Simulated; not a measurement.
# Zn4I7H, LDA: a self-consistent calculation at fixed positions

Program: an electronic-structure code (development build), plane waves with its own PAW datasets. The cell is a crystal's, with a point defect. It was generated, and needn't be a real material. It carries a charge of -1 e.

## Input

Lengths are in Å, energies in eV and positions fractional. Keys for the starting density, mixing and convergence are left out.

```yaml
crystal:
  lattice:
    - [4.004362, -0.014608, -6.184276]
    - [-4.223166, 7.10586, -0.125746]
    - [4.140267, -0.159579, 6.272594]
  atoms:
    - { symbol: Zn, position: [0.007131, 0.03423, 0.059876] }
    - { symbol: Zn, position: [0.964482, 0.485765, 0.001371] }
    - { symbol: Zn, position: [0.603314, 0.044025, 0.598611] }
    - { symbol: Zn, position: [0.509908, 0.476532, 0.530549] }
    - { symbol: I, position: [0.064462, 0.327245, 0.280842] }
    - { symbol: I, position: [0.004125, 0.788196, 0.286859] }
    - { symbol: I, position: [0.555433, 0.332773, 0.795364] }
    - { symbol: I, position: [0.502511, 0.824884, 0.736732] }
    - { symbol: I, position: [0.460129, 0.189879, 0.197403] }
    - { symbol: H, position: [0.424977, 0.629089, 0.214229] }
    - { symbol: I, position: [0.98367, 0.20504, 0.713984] }
    - { symbol: I, position: [0.932121, 0.655995, 0.716573] }
kpoints:
  mp_grid: { grid: [3, 3, 3], shift: [0.0, 0.5, 0.0] }
magnetization:
  spin_polarized: false
scf:
  occupations: { method: fermi_dirac }
  lower_state_search: "off"
hamiltonian:
  pseudopotentials: { kind: paw }
  xc: lda
total_charge: -1
basis:
  ecutwfc: 420
```

## Result

- Free energy: -64484.0462 eV per cell, -5373.6705 eV per atom (its zero depends on the PAW datasets)
- Energy extrapolated to zero smearing: -64483.9753 eV per cell
- Valence electrons: 169
- k-points at the start of the run: 14
- Spin: not polarised

Electrons near each atom are the smooth valence density's integral over a sphere (radii in Å: Zn 1.40, I 1.40, H 0.66). The spheres may overlap, only waves up to 11 Å⁻¹ are summed, and the values aren't ionic charges.

| Atom | Electrons |
|---|---|
| Zn 1 | 11.34 |
| Zn 2 | 11.35 |
| Zn 3 | 11.43 |
| Zn 4 | 11.35 |
| I 5 | 15.28 |
| I 6 | 15.14 |
| I 7 | 15.28 |
| I 8 | 15.17 |
| I 9 | 15.16 |
| H 10 | 0.51 |
| I 11 | 15.21 |
| I 12 | 15.16 |

Long-wave Fourier components of the smooth valence density, as the integral over the cell of the density times exp(-iG·r), in electrons:

| h k l | d, Å | Re | Im |
|---|---|---|---|
| 0 1 0 | 7.013 | -3.95 | -21.5 |
| 0 1 -1 | 6.297 | 10.4 | -2.98 |
| 1 0 -1 | 6.226 | 45.1 | 20.4 |
| 1 -1 0 | 6.136 | -2.91 | -12.7 |
| 0 0 1 | 6.061 | -3.17 | 17.9 |
| 1 0 0 | 6.026 | 14.5 | 11.6 |
| 1 1 -1 | 4.709 | -19.3 | -11.6 |
| 1 -1 -1 | 4.605 | 9.03 | 1.84 |
| 1 -1 1 | 4.069 | -13.4 | -19.1 |
| 0 2 -1 | 3.957 | -0.01 | -2.22 |
| 1 -2 0 | 3.885 | -13.3 | 20.9 |
| 1 1 0 | 3.802 | -10.7 | 8.78 |
| 0 1 1 | 3.782 | -5.92 | -10.9 |
| 1 1 -2 | 3.640 | 16.9 | -9.51 |

This state isn't known to be the ground state.
